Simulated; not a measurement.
# Pt4Sr2Cd8, PBE: a self-consistent calculation at fixed positions

Program: an electronic-structure code (development build), plane waves with its own PAW datasets. The cell is disordered. It was generated, and needn't be a real material.

## Input

Lengths are in Å, energies in eV and positions fractional. Keys for the starting density, mixing and convergence are left out.

```yaml
crystal:
  lattice:
    - [7.953991, 0.57474, 0.898042]
    - [0.741045, 6.680037, 0.069952]
    - [-0.757201, 0.747184, 5.698057]
  atoms:
    - { symbol: Pt, position: [0.162952, 0.816805, 0.046703] }
    - { symbol: Pt, position: [0.626784, 0.380591, 0.629408] }
    - { symbol: Pt, position: [0.44581, 0.674417, 0.838584] }
    - { symbol: Pt, position: [0.307953, 0.342821, 0.894061] }
    - { symbol: Sr, position: [0.994257, 0.199767, 0.743689] }
    - { symbol: Sr, position: [0.87013, 0.590783, 0.064418] }
    - { symbol: Cd, position: [0.125834, 0.206194, 0.2497] }
    - { symbol: Cd, position: [0.049076, 0.667506, 0.507109] }
    - { symbol: Cd, position: [0.484652, 0.736602, 0.373559] }
    - { symbol: Cd, position: [0.543684, 0.999425, 0.992873] }
    - { symbol: Cd, position: [0.75601, 0.904432, 0.63701] }
    - { symbol: Cd, position: [0.429221, 0.124541, 0.50054] }
    - { symbol: Cd, position: [0.582786, 0.351912, 0.166253] }
    - { symbol: Cd, position: [0.850532, 0.022676, 0.194146] }
kpoints:
  mp_grid: { grid: [3, 3, 3], shift: [0.0, 0.0, 0.5] }
magnetization:
  spin_polarized: false
scf:
  occupations: { method: methfessel_paxton, width: 0.1182 }
  lower_state_search: "off"
hamiltonian:
  pseudopotentials: { kind: paw }
  xc: pbe
basis:
  ecutwfc: 420
```

## Result

- Free energy: -123216.2530 eV per cell, -8801.1609 eV per atom (its zero depends on the PAW datasets)
- Energy extrapolated to zero smearing: -123216.2520 eV per cell
- Valence electrons: 252
- k-points at the start of the run: 14
- Spin: not polarised

Electrons near each atom are the smooth valence density's integral over a sphere (radii in Å: Pt 1.40, Sr 1.40, Cd 1.40). The spheres may overlap, only waves up to 11 Å⁻¹ are summed, and the values aren't ionic charges.

| Atom | Electrons |
|---|---|
| Pt 1 | 16.87 |
| Pt 2 | 16.95 |
| Pt 3 | 17.00 |
| Pt 4 | 16.95 |
| Sr 5 | 8.19 |
| Sr 6 | 8.16 |
| Cd 7 | 18.90 |
| Cd 8 | 18.71 |
| Cd 9 | 18.83 |
| Cd 10 | 18.96 |
| Cd 11 | 18.87 |
| Cd 12 | 18.87 |
| Cd 13 | 18.96 |
| Cd 14 | 18.95 |

Long-wave Fourier components of the smooth valence density, as its integral over the cell times exp(-iG·r), in electrons:

| h k l | d, Å | Re | Im |
|---|---|---|---|
| 1 0 0 | 7.887 | -37.0 | 2.43 |
| 0 1 0 | 6.555 | 21.8 | -1.98 |
| 0 0 1 | 5.749 | 4.95 | -12.8 |
| 1 1 0 | 5.571 | 4.62 | 23.8 |
| 1 0 -1 | 4.722 | 0.24 | 3.66 |
| 1 -1 0 | 4.639 | 9.10 | 4.80 |
| 0 1 1 | 4.625 | -6.53 | -22.6 |
| 1 0 1 | 4.573 | -5.23 | -27.3 |
| 1 1 1 | 4.182 | 2.03 | -13.1 |
| 0 1 -1 | 4.072 | 13.9 | 6.75 |
| 2 0 0 | 3.944 | 38.3 | -16.7 |
| 1 1 -1 | 3.841 | 26.6 | 7.97 |
| 1 -1 -1 | 3.822 | 7.37 | 11.6 |
| 2 1 0 | 3.693 | -20.4 | 26.4 |

This state isn't known to be the ground state.
